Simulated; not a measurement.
# Bi4Pt4Si4, a composed functional: a self-consistent calculation at fixed positions

Program: an electronic-structure code (development build), plane waves with its own PAW datasets. The cell is a known structure type with other elements put in, at an estimated volume. It was generated, and needn't be a real material.

## Input

Lengths are in Å, energies in eV and positions fractional. Keys for the starting density, mixing and convergence are left out.

```yaml
crystal:
  lattice:
    - [7.035627, 0.0, 0.0]
    - [0.0, 4.188892, 0.0]
    - [0.0, 0.0, 8.072699]
  atoms:
    - { symbol: Bi, position: [0.0264, 0.25, 0.1687] }
    - { symbol: Bi, position: [0.4736, 0.75, 0.6687] }
    - { symbol: Bi, position: [0.5264, 0.25, 0.3313] }
    - { symbol: Bi, position: [0.9736, 0.75, 0.8313] }
    - { symbol: Pt, position: [0.1506, 0.25, 0.5637] }
    - { symbol: Pt, position: [0.3494, 0.75, 0.0637] }
    - { symbol: Pt, position: [0.6506, 0.25, 0.9363] }
    - { symbol: Pt, position: [0.8494, 0.75, 0.4363] }
    - { symbol: Si, position: [0.7706, 0.25, 0.6308] }
    - { symbol: Si, position: [0.7294, 0.75, 0.1308] }
    - { symbol: Si, position: [0.2706, 0.25, 0.8692] }
    - { symbol: Si, position: [0.2294, 0.75, 0.3692] }
kpoints:
  mp_grid: { grid: [3, 4, 3], shift: [0.5, 0.5, 0.5] }
magnetization:
  spin_polarized: false
scf:
  occupations: { method: cold, width: 0.053 }
  lower_state_search: "off"
hamiltonian:
  pseudopotentials: { kind: paw }
  xc: { exchange: r2scan, correlation: pbe }
basis:
  ecutwfc: 500
```

## Result

- Free energy: -102330.8360 eV per cell, -8527.5697 eV per atom (its zero depends on the PAW datasets)
- Energy extrapolated to zero smearing: -102330.8349 eV per cell
- Valence electrons: 148
- k-points at the start of the run: 8
- Spin: not polarised

Electrons near each atom are the smooth valence density's integral over a sphere (radii in Å: Bi 1.40, Pt 1.40, Si 1.40). The spheres may overlap, only waves up to 11 Å⁻¹ are summed, and the values aren't ionic charges.

| Atom | Electrons |
|---|---|
| Bi 1 | 12.75 |
| Bi 2 | 12.75 |
| Bi 3 | 12.75 |
| Bi 4 | 12.75 |
| Pt 5 | 16.95 |
| Pt 6 | 16.95 |
| Pt 7 | 16.95 |
| Pt 8 | 16.95 |
| Si 9 | 3.31 |
| Si 10 | 3.31 |
| Si 11 | 3.31 |
| Si 12 | 3.31 |

Long-wave Fourier components of the smooth valence density, as its integral over the cell times exp(-iG·r), in electrons:

| h k l | d, Å | Re | Im |
|---|---|---|---|
| 1 0 1 | 5.304 | -10.9 | 0.00 |
| 1 0 -1 | 5.304 | -10.9 | 0.00 |
| 0 0 2 | 4.036 | 15.9 | 0.00 |
| 0 1 1 | 3.718 | -8.22 | 0.00 |
| 0 1 -1 | 3.718 | 8.22 | 0.00 |
| 2 0 0 | 3.518 | 12.9 | 0.00 |
| 1 0 2 | 3.501 | -28.0 | 0.00 |
| 1 0 -2 | 3.501 | 28.0 | 0.00 |
| 1 1 1 | 3.287 | 28.9 | 0.00 |
| 1 1 -1 | 3.287 | 28.9 | 0.00 |
| 1 -1 1 | 3.287 | -28.9 | 0.00 |
| 1 -1 -1 | 3.287 | -28.9 | 0.00 |
| 2 0 1 | 3.225 | 6.70 | 0.00 |
| 2 0 -1 | 3.225 | -6.70 | 0.00 |

This state isn't known to be the ground state.
